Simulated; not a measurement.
# Rh2La2In4, PBE: a self-consistent calculation at fixed positions

Program: an electronic-structure code (development build), plane waves with its own PAW datasets. The cell matches entry 7222787 of the Crystallography Open Database, at 1.008 times its volume per atom.

## Input

Lengths are in Å, energies in eV and positions fractional. Keys for the starting density, mixing and convergence are left out.

```yaml
crystal:
  lattice:
    - [4.494667, 0.0, 0.0]
    - [2.247333, -5.142994, 0.0]
    - [0.0, 0.0, -7.97347]
  atoms:
    - { symbol: Rh, position: [0.78927, 0.42146, 0.75] }
    - { symbol: Rh, position: [0.21073, 0.57854, 0.25] }
    - { symbol: La, position: [0.06437, 0.87126, 0.75] }
    - { symbol: La, position: [0.93563, 0.12874, 0.25] }
    - { symbol: In, position: [0.35174, 0.29652, 0.94903] }
    - { symbol: In, position: [0.64826, 0.70348, 0.44903] }
    - { symbol: In, position: [0.64826, 0.70348, 0.05097] }
    - { symbol: In, position: [0.35174, 0.29652, 0.55097] }
kpoints:
  mp_grid: { grid: [5, 4, 3], shift: [0.0, 0.5, 0.0] }
magnetization:
  spin_polarized: false
scf:
  occupations: { method: fermi_dirac }
  lower_state_search: "off"
hamiltonian:
  pseudopotentials: { kind: paw }
  xc: pbe
basis:
  ecutwfc: 420
```

## Result

- Free energy: -47702.5582 eV per cell, -5962.8198 eV per atom (its zero depends on the PAW datasets)
- Energy extrapolated to zero smearing: -47702.4865 eV per cell
- Valence electrons: 108
- k-points at the start of the run: 20
- Spin: not polarised

Electrons near each atom are the smooth valence density's integral over a sphere (radii in Å: Rh 1.40, La 1.40, In 1.40). The spheres may overlap, only waves up to 11 Å⁻¹ are summed, and the values aren't ionic charges.

| Atom | Electrons |
|---|---|
| Rh 1 | 16.30 |
| Rh 2 | 16.30 |
| La 3 | 8.26 |
| La 4 | 8.26 |
| In 5 | 11.57 |
| In 6 | 11.57 |
| In 7 | 11.57 |
| In 8 | 11.57 |

Long-wave Fourier components of the smooth valence density, as its integral over the cell times exp(-iG·r), in electrons:

| h k l | d, Å | Re | Im |
|---|---|---|---|
| 0 1 0 | 5.143 | -27.4 | 0.00 |
| 0 1 1 | 4.322 | 15.3 | 0.00 |
| 0 1 -1 | 4.322 | -15.3 | 0.00 |
| 1 0 0 | 4.119 | -4.94 | 0.00 |
| 1 1 0 | 4.119 | -4.94 | 0.00 |
| 0 0 2 | 3.987 | -8.11 | 0.00 |
| 1 0 1 | 3.659 | -11.0 | 0.00 |
| 1 0 -1 | 3.659 | 11.0 | 0.00 |
| 1 1 1 | 3.659 | 11.0 | 0.00 |
| 1 1 -1 | 3.659 | -11.0 | 0.00 |
| 0 1 2 | 3.151 | 6.49 | 0.00 |
| 0 1 -2 | 3.151 | 6.49 | 0.00 |
| 1 0 2 | 2.865 | -25.7 | 0.00 |
| 1 0 -2 | 2.865 | -25.7 | 0.00 |

This state isn't known to be the ground state.
